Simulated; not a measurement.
# H10S20, r2SCAN: a self-consistent calculation at fixed positions

Program: an electronic-structure code (development build), plane waves with its own PAW datasets. The cell is a slab in vacuum. It was generated, and needn't be a real material.

## Input

Lengths are in Å, energies in eV and positions fractional. Keys for the starting density, mixing and convergence are left out.

```yaml
crystal:
  lattice:
    - [4.161111, 0.0, 0.0]
    - [-0.373796, -9.095612, 0.0]
    - [0.0, 0.0, 28.281315]
  atoms:
    - { symbol: H, position: [0.062072, 0.920096, 0.067955] }
    - { symbol: H, position: [0.159782, 0.75372, 0.190941] }
    - { symbol: H, position: [0.252797, 0.576282, 0.321422] }
    - { symbol: H, position: [0.393917, 0.39191, 0.455121] }
    - { symbol: H, position: [0.425582, 0.229037, 0.584996] }
    - { symbol: H, position: [0.540439, 0.401745, 0.060968] }
    - { symbol: H, position: [0.646703, 0.234715, 0.200687] }
    - { symbol: H, position: [0.729059, 0.077209, 0.322823] }
    - { symbol: H, position: [0.831304, 0.899125, 0.44944] }
    - { symbol: H, position: [0.990513, 0.701188, 0.578633] }
    - { symbol: S, position: [0.214921, 0.834423, 0.014914] }
    - { symbol: S, position: [0.352762, 0.6894, 0.152253] }
    - { symbol: S, position: [0.407763, 0.504376, 0.283604] }
    - { symbol: S, position: [0.56441, 0.330797, 0.413039] }
    - { symbol: S, position: [0.603006, 0.162675, 0.540941] }
    - { symbol: S, position: [0.402705, 0.2523, 0.066331] }
    - { symbol: S, position: [0.448025, 0.108531, 0.199018] }
    - { symbol: S, position: [0.544702, 0.928007, 0.335235] }
    - { symbol: S, position: [0.630416, 0.777123, 0.474821] }
    - { symbol: S, position: [0.779881, 0.563208, 0.585679] }
    - { symbol: S, position: [0.818436, 0.98111, 0.100475] }
    - { symbol: S, position: [0.974441, 0.811607, 0.238191] }
    - { symbol: S, position: [0.025882, 0.636898, 0.362997] }
    - { symbol: S, position: [0.169125, 0.435528, 0.492476] }
    - { symbol: S, position: [0.280343, 0.276377, 0.632704] }
    - { symbol: S, position: [0.772059, 0.533893, 0.054704] }
    - { symbol: S, position: [0.881759, 0.377675, 0.181416] }
    - { symbol: S, position: [0.980606, 0.220084, 0.312303] }
    - { symbol: S, position: [0.086567, 0.024546, 0.432658] }
    - { symbol: S, position: [0.150463, 0.892693, 0.569694] }
kpoints:
  mp_grid: { grid: [4, 2, 1], shift: [0.0, 0.5, 0.0] }
magnetization:
  spin_polarized: false
scf:
  occupations: { method: fermi_dirac }
  lower_state_search: "off"
hamiltonian:
  pseudopotentials: { kind: paw }
  xc: r2scan
basis:
  ecutwfc: 500
```

## Result

- Free energy: -18235.6199 eV per cell, -607.8540 eV per atom (its zero depends on the PAW datasets)
- Energy extrapolated to zero smearing: -18234.8166 eV per cell
- Valence electrons: 130
- k-points at the start of the run: 4
- Spin: not polarised

Electrons near each atom are the smooth valence density's integral over a sphere (radii in Å: H 0.66, S 1.32). The spheres may overlap, only waves up to 11 Å⁻¹ are summed, and the values aren't ionic charges.

| Atom | Electrons |
|---|---|
| H 1 | 0.66 |
| H 2 | 0.71 |
| H 3 | 0.76 |
| H 4 | 0.78 |
| H 5 | 0.70 |
| H 6 | 0.77 |
| H 7 | 0.77 |
| H 8 | 0.66 |
| H 9 | 0.70 |
| H 10 | 0.64 |
| S 11 | 4.79 |
| S 12 | 4.95 |
| S 13 | 4.99 |
| S 14 | 4.92 |
| S 15 | 4.86 |
| S 16 | 4.96 |
| S 17 | 5.04 |
| S 18 | 4.87 |
| S 19 | 4.90 |
| S 20 | 4.95 |
| S 21 | 4.94 |
| S 22 | 4.85 |
| S 23 | 4.86 |
| S 24 | 4.95 |
| S 25 | 4.93 |
| S 26 | 4.91 |
| S 27 | 4.81 |
| S 28 | 4.85 |
| S 29 | 4.86 |
| S 30 | 4.76 |

Long-wave Fourier components of the smooth valence density, as its integral over the cell times exp(-iG·r), in electrons:

| h k l | d, Å | Re | Im |
|---|---|---|---|
| 0 0 1 | 28.281 | -25.0 | -50.5 |
| 0 0 2 | 14.141 | 16.5 | -19.3 |
| 0 0 3 | 9.427 | -2.30 | -0.75 |
| 0 1 0 | 9.096 | -0.13 | -1.83 |
| 0 1 1 | 8.659 | 3.62 | 3.58 |
| 0 1 -1 | 8.659 | -1.21 | 6.17 |
| 0 1 2 | 7.650 | -2.05 | 3.46 |
| 0 1 -2 | 7.650 | 4.66 | 0.98 |
| 0 0 4 | 7.070 | -2.40 | -16.1 |
| 0 1 3 | 6.546 | -2.76 | -1.50 |
| 0 1 -3 | 6.546 | -1.33 | 1.39 |
| 0 0 5 | 5.656 | 6.25 | -4.68 |
| 0 1 4 | 5.582 | 2.27 | 6.04 |
| 0 1 -4 | 5.582 | -1.40 | 4.02 |

This state isn't known to be the ground state.
